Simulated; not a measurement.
# Co2Ge2, a composed functional: a self-consistent calculation at fixed positions

Program: an electronic-structure code (development build), plane waves with its own PAW datasets. The cell is a known structure type with other elements put in, at an estimated volume. It was generated, and needn't be a real material.

## Input

Lengths are in Å, energies in eV and positions fractional. Keys for the starting density, mixing and convergence are left out.

```yaml
crystal:
  lattice:
    - [3.67634295, 0.0, 0.0]
    - [1.83817148, -4.58305912, 0.0]
    - [0.0, 0.0, -6.73294646]
  atoms:
    - { symbol: Co, position: [0.1413, 0.7174, 0.75] }
    - { symbol: Co, position: [0.8587, 0.2826, 0.25] }
    - { symbol: Ge, position: [0.422, 0.156, 0.75] }
    - { symbol: Ge, position: [0.578, 0.844, 0.25] }
kpoints:
  mp_grid: { grid: [5, 4, 3], shift: [0.0, 0.5, 0.5] }
magnetization:
  spin_polarized: false
scf:
  occupations: { method: fermi_dirac, width: 0.0305 }
  lower_state_search: "off"
hamiltonian:
  pseudopotentials: { kind: paw }
  xc: { exchange: r2scan, correlation: pbe }
basis:
  ecutwfc: 500
```

## Result

- Free energy: -18857.8575 eV per cell, -4714.4644 eV per atom (its zero depends on the PAW datasets)
- Energy extrapolated to zero smearing: -18857.8354 eV per cell
- Valence electrons: 62
- k-points at the start of the run: 20
- Spin: not polarised

Electrons near each atom are the smooth valence density's integral over a sphere (radii in Å: Co 1.39, Ge 1.40). The spheres may overlap, only waves up to 11 Å⁻¹ are summed, and the values aren't ionic charges.

| Atom | Electrons |
|---|---|
| Co 1 | 16.00 |
| Co 2 | 16.00 |
| Ge 3 | 12.55 |
| Ge 4 | 12.55 |

Long-wave Fourier components of the smooth valence density, as its integral over the cell times exp(-iG·r), in electrons:

| h k l | d, Å | Re | Im |
|---|---|---|---|
| 0 1 0 | 4.583 | 6.90 | 0.00 |
| 0 1 1 | 3.789 | -9.27 | 0.00 |
| 0 1 -1 | 3.789 | 9.27 | 0.00 |
| 1 0 0 | 3.412 | -1.27 | 0.00 |
| 1 1 0 | 3.412 | -1.27 | 0.00 |
| 0 0 2 | 3.366 | -47.1 | 0.00 |
| 1 0 1 | 3.044 | 28.7 | 0.00 |
| 1 0 -1 | 3.044 | -28.7 | 0.00 |
| 1 1 1 | 3.044 | -28.7 | 0.00 |
| 1 1 -1 | 3.044 | 28.7 | 0.00 |
| 0 1 2 | 2.713 | -5.30 | 0.00 |
| 0 1 -2 | 2.713 | -5.30 | 0.00 |
| 1 0 2 | 2.396 | 0.81 | 0.00 |
| 1 0 -2 | 2.396 | 0.81 | 0.00 |

This state isn't known to be the ground state.
